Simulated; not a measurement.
# As2C6N6, r2SCAN: a self-consistent calculation at fixed positions

Program: an electronic-structure code (development build), plane waves with its own PAW datasets. The cell matches entry 2310572 of the Crystallography Open Database, at 0.976 times its volume per atom.

## Input

Lengths are in Å, energies in eV and positions fractional. Keys for the starting density, mixing and convergence are left out.

```yaml
crystal:
  lattice:
    - [4.557908, 3.422151, 0.0]
    - [4.557908, -3.422151, 0.0]
    - [1.718584, 0.0, -8.679487]
  atoms:
    - { symbol: As, position: [0.2904, 0.2904, 0.7384] }
    - { symbol: As, position: [0.7096, 0.7096, 0.2616] }
    - { symbol: C, position: [0.439, 0.019, 0.638] }
    - { symbol: C, position: [0.981, 0.561, 0.362] }
    - { symbol: "N", position: [0.379, 0.987, 0.051] }
    - { symbol: "N", position: [0.013, 0.621, 0.949] }
    - { symbol: C, position: [0.99, 0.236, 0.745] }
    - { symbol: C, position: [0.764, 0.01, 0.255] }
    - { symbol: "N", position: [0.795, 0.221, 0.755] }
    - { symbol: "N", position: [0.779, 0.205, 0.245] }
    - { symbol: "N", position: [0.515, 0.861, 0.557] }
    - { symbol: "N", position: [0.139, 0.485, 0.443] }
    - { symbol: C, position: [0.348, 0.078, 0.93] }
    - { symbol: C, position: [0.922, 0.652, 0.07] }
kpoints:
  mp_grid: { grid: [4, 4, 2], shift: [0.5, 0.5, 0.5] }
magnetization:
  spin_polarized: false
scf:
  occupations: { method: fermi_dirac, width: 0.1107 }
  lower_state_search: "off"
hamiltonian:
  pseudopotentials: { kind: paw }
  xc: r2scan
basis:
  ecutwfc: 500
```

## Result

- Free energy: -13537.5345 eV per cell, -966.9668 eV per atom (its zero depends on the PAW datasets)
- Energy extrapolated to zero smearing: -13537.5345 eV per cell
- Valence electrons: 84
- k-points at the start of the run: 10
- Spin: not polarised

Electrons near each atom are the smooth valence density's integral over a sphere (radii in Å: As 1.40, C 1.06, N 1.02). The spheres may overlap, only waves up to 11 Å⁻¹ are summed, and the values aren't ionic charges.

| Atom | Electrons |
|---|---|
| As 1 | 14.73 |
| As 2 | 14.73 |
| C 3 | 4.68 |
| C 4 | 4.68 |
| N 5 | 5.33 |
| N 6 | 5.33 |
| C 7 | 4.92 |
| C 8 | 4.92 |
| N 9 | 5.34 |
| N 10 | 5.34 |
| N 11 | 5.19 |
| N 12 | 5.19 |
| C 13 | 4.79 |
| C 14 | 4.79 |

Long-wave Fourier components of the smooth valence density, as its integral over the cell times exp(-iG·r), in electrons:

| h k l | d, Å | Re | Im |
|---|---|---|---|
| 0 0 1 | 8.680 | 0.06 | 0.00 |
| 0 1 0 | 5.435 | -0.02 | -3.68 |
| 1 0 0 | 5.435 | -0.02 | 3.68 |
| 0 1 1 | 4.872 | 31.4 | 4.12 |
| 1 0 1 | 4.872 | 31.4 | -4.12 |
| 1 1 0 | 4.471 | -34.4 | 0.00 |
| 0 1 -1 | 4.380 | -23.0 | -2.49 |
| 1 0 -1 | 4.380 | -23.0 | 2.49 |
| 0 0 2 | 4.340 | -22.1 | 0.00 |
| 1 1 1 | 4.332 | -1.67 | 0.00 |
| 1 1 -1 | 3.693 | 3.54 | 0.00 |
| 0 1 2 | 3.605 | 0.04 | 5.02 |
| 1 0 2 | 3.605 | 0.04 | -5.02 |
| 1 1 2 | 3.469 | -4.69 | 0.00 |

This state isn't known to be the ground state.
